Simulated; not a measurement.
# Dy2Au4, r2SCAN: a self-consistent calculation at fixed positions

Program: an electronic-structure code (development build), plane waves with its own PAW datasets. The cell is strained, with displaced atoms. It was generated, and needn't be a real material.

## Input

Lengths are in Å, energies in eV and positions fractional. Keys for the starting density, mixing and convergence are left out.

```yaml
crystal:
  lattice:
    - [-1.740549, 5.480965, 4.35727]
    - [3.64283, 0.045509, 0.010379]
    - [1.831566, 1.907423, -4.419153]
  atoms:
    - { symbol: Dy, position: [0.006165, 0.032539, 0.000753] }
    - { symbol: Dy, position: [0.492032, 0.931996, 0.51703] }
    - { symbol: Au, position: [0.144067, 0.278795, 0.50166] }
    - { symbol: Au, position: [0.66838, 0.351719, 0.985954] }
    - { symbol: Au, position: [0.328413, 0.667057, 0.97223] }
    - { symbol: Au, position: [0.835553, 0.644402, 0.516272] }
kpoints:
  mp_grid: { grid: [3, 5, 4], shift: [0.0, 0.5, 0.0] }
magnetization:
  spin_polarized: false
scf:
  occupations: { method: cold, width: 0.0101 }
hamiltonian:
  pseudopotentials: { kind: paw }
  xc: r2scan
basis:
  ecutwfc: 500
```

## Result

- Free energy: -73884.8922 eV per cell, -12314.1487 eV per atom (its zero depends on the PAW datasets)
- Energy extrapolated to zero smearing: -73884.8921 eV per cell
- Valence electrons: 116
- k-points at the start of the run: 31
- Spin: not polarised

Electrons near each atom are the smooth valence density's integral over a sphere (radii in Å: Dy 1.40, Au 1.40). The spheres may overlap, only waves up to 11 Å⁻¹ are summed, and the values aren't ionic charges.

| Atom | Electrons |
|---|---|
| Dy 1 | 17.99 |
| Dy 2 | 17.96 |
| Au 3 | 18.02 |
| Au 4 | 17.99 |
| Au 5 | 17.99 |
| Au 6 | 18.00 |

Long-wave Fourier components of the smooth valence density, as its integral over the cell times exp(-iG·r), in electrons:

| h k l | d, Å | Re | Im |
|---|---|---|---|
| 1 0 0 | 6.771 | 2.86 | -0.51 |
| 0 0 1 | 4.638 | -0.10 | 7.40 |
| 1 0 -1 | 4.408 | -0.14 | 1.91 |
| 1 0 1 | 3.427 | 0.24 | -3.16 |
| 2 0 0 | 3.386 | 4.08 | -1.16 |
| 0 1 0 | 3.373 | 1.31 | 1.20 |
| 1 -1 -1 | 3.359 | 1.14 | 1.11 |
| 0 1 1 | 3.244 | -5.17 | -6.31 |
| 1 -1 0 | 3.189 | 1.86 | 3.96 |
| 2 0 -1 | 3.162 | -2.19 | -0.45 |
| 1 1 0 | 2.874 | 2.30 | -16.4 |
| 2 -1 -1 | 2.819 | 0.15 | 4.33 |
| 1 1 1 | 2.626 | 61.5 | 7.98 |
| 2 -1 0 | 2.561 | 61.4 | -2.84 |

This state isn't known to be the ground state.
